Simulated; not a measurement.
# C6AsH7, r2SCAN: a self-consistent calculation at fixed positions

Program: an electronic-structure code (development build), plane waves with its own PAW datasets. The system is an isolated atom, molecule or cluster in a periodic box.

## Input

Lengths are in Å, energies in eV and positions fractional. Keys for the starting density, mixing and convergence are left out.

```yaml
crystal:
  lattice:
    - [16.804421, 0.0, 0.0]
    - [0.0, 16.221029, 0.0]
    - [0.0, 0.0, 15.582353]
  atoms:
    - { symbol: C, position: [0.39608029, 0.560303659, 0.437038131] }
    - { symbol: C, position: [0.460785801, 0.581390483, 0.490659726] }
    - { symbol: C, position: [0.508985366, 0.521252546, 0.522498987] }
    - { symbol: C, position: [0.509052936, 0.439385225, 0.492733795] }
    - { symbol: C, position: [0.445086485, 0.416774935, 0.441051781] }
    - { symbol: C, position: [0.388011918, 0.47875421, 0.412341103] }
    - { symbol: As, position: [0.583824968, 0.363210777, 0.54038547] }
    - { symbol: H, position: [0.353405121, 0.604735894, 0.417635732] }
    - { symbol: H, position: [0.460470627, 0.644424753, 0.511491829] }
    - { symbol: H, position: [0.55873015, 0.540537522, 0.561941097] }
    - { symbol: H, position: [0.440073392, 0.355575247, 0.419865659] }
    - { symbol: H, position: [0.343230888, 0.456598528, 0.370149247] }
    - { symbol: H, position: [0.656769112, 0.412738645, 0.527365471] }
    - { symbol: H, position: [0.572698118, 0.378453411, 0.629850753] }
kpoints:
  mp_grid: { grid: [1, 1, 1], shift: [0.0, 0.0, 0.0] }
magnetization:
  spin_polarized: false
scf:
  occupations: { method: fixed }
  lower_state_search: "off"
hamiltonian:
  pseudopotentials: { kind: paw }
  xc: r2scan
basis:
  ecutwfc: 500
```

## Result

- Free energy: -6484.7901 eV per cell, -463.1993 eV per atom (its zero depends on the PAW datasets)
- Valence electrons: 46
- k-points at the start of the run: 1
- Spin: not polarised

Electrons near each atom are the smooth valence density's integral over a sphere (radii in Å: C 1.06, As 1.40, H 0.66). The spheres may overlap, only waves up to 11 Å⁻¹ are summed, and the values aren't ionic charges.

| Atom | Electrons |
|---|---|
| C 1 | 4.71 |
| C 2 | 4.74 |
| C 3 | 4.75 |
| C 4 | 4.58 |
| C 5 | 4.63 |
| C 6 | 4.63 |
| As 7 | 14.71 |
| H 8 | 0.91 |
| H 9 | 0.90 |
| H 10 | 0.89 |
| H 11 | 0.93 |
| H 12 | 0.91 |
| H 13 | 0.73 |
| H 14 | 0.77 |

Long-wave Fourier components of the smooth valence density, as its integral over the cell times exp(-iG·r), in electrons:

| h k l | d, Å | Re | Im |
|---|---|---|---|
| 1 0 0 | 16.804 | -39.6 | 0.09 |
| 0 1 0 | 16.221 | -37.0 | -11.9 |
| 0 0 1 | 15.582 | -42.5 | -1.48 |
| 1 1 0 | 11.671 | 38.6 | 12.0 |
| 1 -1 0 | 11.671 | 25.1 | -8.27 |
| 1 0 1 | 11.426 | 30.6 | 0.00 |
| 1 0 -1 | 11.426 | 43.0 | -1.47 |
| 0 1 1 | 11.237 | 36.5 | 13.3 |
| 0 1 -1 | 11.237 | 31.6 | 8.63 |
| 1 1 1 | 9.341 | -32.8 | -10.2 |
| 1 1 -1 | 9.341 | -39.0 | -10.7 |
| 1 -1 1 | 9.341 | -16.0 | 4.99 |
| 1 -1 -1 | 9.341 | -30.2 | 11.4 |
| 2 0 0 | 8.402 | 24.0 | -1.14 |

This state isn't known to be the ground state.
